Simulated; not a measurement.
# O8K4As4, a composed functional: a self-consistent calculation at fixed positions

Program: an electronic-structure code (development build), plane waves with its own PAW datasets. The cell matches entry 7222740 of the Crystallography Open Database, at 0.973 times its volume per atom.

## Input

Lengths are in Å, energies in eV and positions fractional. Keys for the starting density, mixing and convergence are left out.

```yaml
crystal:
  lattice:
    - [7.087269, 0.0, 0.0]
    - [0.0, 7.413422, 0.0]
    - [0.0, 0.0, 5.343721]
  atoms:
    - { symbol: O, position: [0.2826, 0.0573, 0.25] }
    - { symbol: O, position: [0.7174, 0.9427, 0.75] }
    - { symbol: O, position: [0.2826, 0.4427, 0.75] }
    - { symbol: O, position: [0.7174, 0.5573, 0.25] }
    - { symbol: K, position: [0.3654, 0.4028, 0.25] }
    - { symbol: K, position: [0.6346, 0.5972, 0.75] }
    - { symbol: K, position: [0.3654, 0.0972, 0.75] }
    - { symbol: K, position: [0.6346, 0.9028, 0.25] }
    - { symbol: O, position: [0.2623, 0.75, 0.0] }
    - { symbol: O, position: [0.7377, 0.25, 0.5] }
    - { symbol: O, position: [0.7377, 0.25, 0.0] }
    - { symbol: O, position: [0.2623, 0.75, 0.5] }
    - { symbol: As, position: [0.14339, 0.87423, 0.25] }
    - { symbol: As, position: [0.85661, 0.12577, 0.75] }
    - { symbol: As, position: [0.14339, 0.62577, 0.75] }
    - { symbol: As, position: [0.85661, 0.37423, 0.25] }
kpoints:
  mp_grid: { grid: [3, 3, 4], shift: [0.0, 0.0, 0.0] }
magnetization:
  spin_polarized: false
scf:
  occupations: { method: fermi_dirac }
  lower_state_search: "off"
hamiltonian:
  pseudopotentials: { kind: paw }
  xc: { exchange: r2scan, correlation: pbe }
basis:
  ecutwfc: 500
```

## Result

- Free energy: -30181.3216 eV per cell, -1886.3326 eV per atom (its zero depends on the PAW datasets)
- Energy extrapolated to zero smearing: -30181.3216 eV per cell
- Valence electrons: 144
- k-points at the start of the run: 12
- Spin: not polarised

Electrons near each atom are the smooth valence density's integral over a sphere (radii in Å: O 0.95, K 1.40, As 1.40). The spheres may overlap, only waves up to 11 Å⁻¹ are summed, and the values aren't ionic charges.

| Atom | Electrons |
|---|---|
| O 1 | 5.82 |
| O 2 | 5.82 |
| O 3 | 5.82 |
| O 4 | 5.82 |
| K 5 | 7.86 |
| K 6 | 7.86 |
| K 7 | 7.86 |
| K 8 | 7.86 |
| O 9 | 5.82 |
| O 10 | 5.82 |
| O 11 | 5.82 |
| O 12 | 5.82 |
| As 13 | 15.36 |
| As 14 | 15.36 |
| As 15 | 15.36 |
| As 16 | 15.36 |

Long-wave Fourier components of the smooth valence density, as its integral over the cell times exp(-iG·r), in electrons:

| h k l | d, Å | Re | Im |
|---|---|---|---|
| 1 0 0 | 7.087 | 6.54 | 0.00 |
| 1 1 0 | 5.123 | 29.9 | 0.00 |
| 1 -1 0 | 5.123 | -29.9 | 0.00 |
| 0 2 0 | 3.707 | 2.99 | 0.00 |
| 1 1 1 | 3.698 | -28.4 | 0.00 |
| 1 1 -1 | 3.698 | 28.4 | 0.00 |
| 1 -1 1 | 3.698 | -28.4 | 0.00 |
| 1 -1 -1 | 3.698 | 28.4 | 0.00 |
| 2 0 0 | 3.544 | -49.9 | 0.00 |
| 1 2 0 | 3.285 | -6.93 | 0.00 |
| 1 -2 0 | 3.285 | -6.93 | 0.00 |
| 2 1 0 | 3.197 | 40.1 | 0.00 |
| 2 -1 0 | 3.197 | -40.1 | 0.00 |
| 0 2 1 | 3.046 | 47.1 | 0.00 |

This state isn't known to be the ground state.
